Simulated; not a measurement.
# SrSnHGa, a composed functional: a self-consistent calculation at fixed positions

Program: an electronic-structure code (development build), plane waves with its own PAW datasets. The cell is strained, with displaced atoms. It was generated, and needn't be a real material.

## Input

Lengths are in Å, energies in eV and positions fractional. Keys for the starting density, mixing and convergence are left out.

```yaml
crystal:
  lattice:
    - [4.646776, -0.001304, 0.001321]
    - [-2.324517, 4.020498, -0.000865]
    - [0.00153, -0.000273, 5.373576]
  atoms:
    - { symbol: Sr, position: [0.008658, 0.006601, 0.995706] }
    - { symbol: Sn, position: [0.33592, 0.661212, 0.44108] }
    - { symbol: H, position: [0.670182, 0.329051, 0.932548] }
    - { symbol: Ga, position: [0.660695, 0.32476, 0.601633] }
kpoints:
  mp_grid: { grid: [5, 5, 4], shift: [0.0, 0.0, 0.0] }
magnetization:
  spin_polarized: false
scf:
  occupations: { method: gaussian, width: 0.0167 }
  lower_state_search: "off"
hamiltonian:
  pseudopotentials: { kind: paw }
  xc:
    exchange: { pbe: { weight: 1.0, kappa: 0.53, mu: 0.1077 } }
    correlation: lda
basis:
  ecutwfc: 420
```

## Result

- Free energy: -13277.0918 eV per cell, -3319.2730 eV per atom (its zero depends on the PAW datasets)
- Energy extrapolated to zero smearing: -13277.0918 eV per cell
- Valence electrons: 38
- k-points at the start of the run: 51
- Spin: not polarised

Electrons near each atom are the smooth valence density's integral over a sphere (radii in Å: Sr 1.40, Sn 1.40, H 0.66, Ga 1.40). The spheres may overlap, only waves up to 11 Å⁻¹ are summed, and the values aren't ionic charges.

| Atom | Electrons |
|---|---|
| Sr 1 | 7.95 |
| Sn 2 | 12.29 |
| H 3 | 0.64 |
| Ga 4 | 12.03 |

Long-wave Fourier components of the smooth valence density, as its integral over the cell times exp(-iG·r), in electrons:

| h k l | d, Å | Re | Im |
|---|---|---|---|
| 0 0 1 | 5.374 | -11.7 | 3.17 |
| 1 -1 0 | 4.024 | -4.40 | -0.68 |
| 1 0 0 | 4.022 | -5.14 | 0.51 |
| 0 1 0 | 4.020 | -4.46 | -1.67 |
| 1 -1 1 | 3.222 | 20.1 | -2.79 |
| 1 0 1 | 3.221 | 5.07 | -0.53 |
| 1 -1 -1 | 3.220 | 4.26 | 0.14 |
| 1 0 -1 | 3.219 | 20.5 | 2.20 |
| 0 1 -1 | 3.219 | 4.36 | -0.04 |
| 0 1 1 | 3.219 | 20.3 | -1.76 |
| 0 0 2 | 2.687 | 12.3 | -2.55 |
| 2 -1 0 | 2.323 | 17.7 | -0.51 |
| 1 -2 0 | 2.322 | 17.7 | -1.02 |
| 1 1 0 | 2.321 | 17.7 | 0.52 |

This state isn't known to be the ground state.
